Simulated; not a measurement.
# Cl2H2Ca2, PBE: a self-consistent calculation at fixed positions

Program: an electronic-structure code (development build), plane waves with its own PAW datasets. The cell is strained, with displaced atoms. It was generated, and needn't be a real material.

## Input

Lengths are in Å, energies in eV and positions fractional. Keys for the starting density, mixing and convergence are left out.

```yaml
crystal:
  lattice:
    - [3.876531, 0.038607, 0.018544]
    - [0.038607, 3.96989, -0.015971]
    - [0.032982, -0.028407, 6.963685]
  atoms:
    - { symbol: Cl, position: [0.239508, 0.254508, 0.654519] }
    - { symbol: Cl, position: [0.732241, 0.723618, 0.34699] }
    - { symbol: H, position: [0.722247, 0.241385, 0.996927] }
    - { symbol: H, position: [0.228147, 0.741534, 0.022002] }
    - { symbol: Ca, position: [0.233123, 0.268078, 0.19103] }
    - { symbol: Ca, position: [0.724239, 0.73367, 0.803864] }
kpoints:
  mp_grid: { grid: [5, 5, 3], shift: [0.5, 0.0, 0.0] }
magnetization:
  spin_polarized: false
scf:
  occupations: { method: fermi_dirac }
  lower_state_search: "off"
hamiltonian:
  pseudopotentials: { kind: paw }
  xc: pbe
total_charge: 1
basis:
  ecutwfc: 420
```

## Result

- Free energy: -5837.3921 eV per cell, -972.8987 eV per atom (its zero depends on the PAW datasets)
- Energy extrapolated to zero smearing: -5837.3225 eV per cell
- Valence electrons: 35
- k-points at the start of the run: 38
- Spin: not polarised

Electrons near each atom are the smooth valence density's integral over a sphere (radii in Å: Cl 1.28, H 0.66, Ca 1.40). The spheres may overlap, only waves up to 11 Å⁻¹ are summed, and the values aren't ionic charges.

| Atom | Electrons |
|---|---|
| Cl 1 | 6.11 |
| Cl 2 | 6.11 |
| H 3 | 0.59 |
| H 4 | 0.59 |
| Ca 5 | 8.30 |
| Ca 6 | 8.27 |

Long-wave Fourier components of the smooth valence density, as its integral over the cell times exp(-iG·r), in electrons:

| h k l | d, Å | Re | Im |
|---|---|---|---|
| 0 0 1 | 6.963 | 0.82 | 0.01 |
| 0 1 0 | 3.969 | -2.42 | -0.07 |
| 1 0 0 | 3.876 | -0.62 | -0.08 |
| 0 0 2 | 3.482 | -10.9 | -0.47 |
| 0 1 -1 | 3.461 | 4.57 | -0.74 |
| 0 1 1 | 3.436 | -4.57 | 0.34 |
| 1 0 1 | 3.401 | -4.80 | -1.18 |
| 1 0 -1 | 3.373 | 4.75 | 0.74 |
| 1 1 0 | 2.801 | -15.2 | -2.03 |
| 1 -1 0 | 2.746 | 14.9 | 1.42 |
| 0 1 -2 | 2.628 | 12.5 | 0.13 |
| 0 1 2 | 2.607 | -10.3 | -0.45 |
| 1 0 2 | 2.603 | -11.5 | -1.43 |
| 1 1 1 | 2.599 | 1.60 | 0.27 |

This state isn't known to be the ground state.
